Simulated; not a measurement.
# AuIn2, PBE: a self-consistent calculation at fixed positions

Program: an electronic-structure code (development build), plane waves with its own PAW datasets. The cell matches entry 9009001 of the Crystallography Open Database, at 0.995 times its volume per atom.

## Input

Lengths are in Å, energies in eV and positions fractional. Keys for the starting density, mixing and convergence are left out.

```yaml
crystal:
  lattice:
    - [0.0, 3.245179, 3.245179]
    - [3.245179, 0.0, 3.245179]
    - [3.245179, 3.245179, 0.0]
  atoms:
    - { symbol: Au, position: [0.0, 0.0, 0.0] }
    - { symbol: In, position: [0.25, 0.25, 0.25] }
    - { symbol: In, position: [0.75, 0.75, 0.75] }
kpoints:
  mp_grid: { grid: [5, 5, 5], shift: [0.0, 0.0, 0.0] }
magnetization:
  spin_polarized: false
scf:
  occupations: { method: fermi_dirac }
  lower_state_search: "off"
hamiltonian:
  pseudopotentials: { kind: paw }
  xc: pbe
basis:
  ecutwfc: 420
```

## Result

- Free energy: -24345.6485 eV per cell, -8115.2162 eV per atom (its zero depends on the PAW datasets)
- Energy extrapolated to zero smearing: -24345.6268 eV per cell
- Valence electrons: 45
- k-points at the start of the run: 10
- Spin: not polarised

Electrons near each atom are the smooth valence density's integral over a sphere (radii in Å: Au 1.40, In 1.40). The spheres may overlap, only waves up to 11 Å⁻¹ are summed, and the values aren't ionic charges.

| Atom | Electrons |
|---|---|
| Au 1 | 17.99 |
| In 2 | 11.50 |
| In 3 | 11.50 |

Long-wave Fourier components of the smooth valence density, as its integral over the cell times exp(-iG·r), in electrons:

| h k l | d, Å | Re | Im |
|---|---|---|---|
| 0 1 0 | 3.747 | 13.8 | 0.00 |
| 1 0 0 | 3.747 | 13.8 | 0.00 |
| 0 0 1 | 3.747 | 13.8 | 0.00 |
| 1 1 1 | 3.747 | 13.8 | 0.00 |
| 0 1 1 | 3.245 | -3.62 | 0.00 |
| 1 0 1 | 3.245 | -3.62 | 0.00 |
| 1 1 0 | 3.245 | -3.62 | 0.00 |
| 1 -1 0 | 2.295 | 20.0 | 0.00 |
| 0 1 -1 | 2.295 | 20.0 | 0.00 |
| 1 0 -1 | 2.295 | 20.0 | 0.00 |
| 1 1 2 | 2.295 | 20.0 | 0.00 |
| 1 2 1 | 2.295 | 20.0 | 0.00 |
| 2 1 1 | 2.295 | 20.0 | 0.00 |
| 1 -1 1 | 1.957 | 6.70 | 0.00 |

This state isn't known to be the ground state.
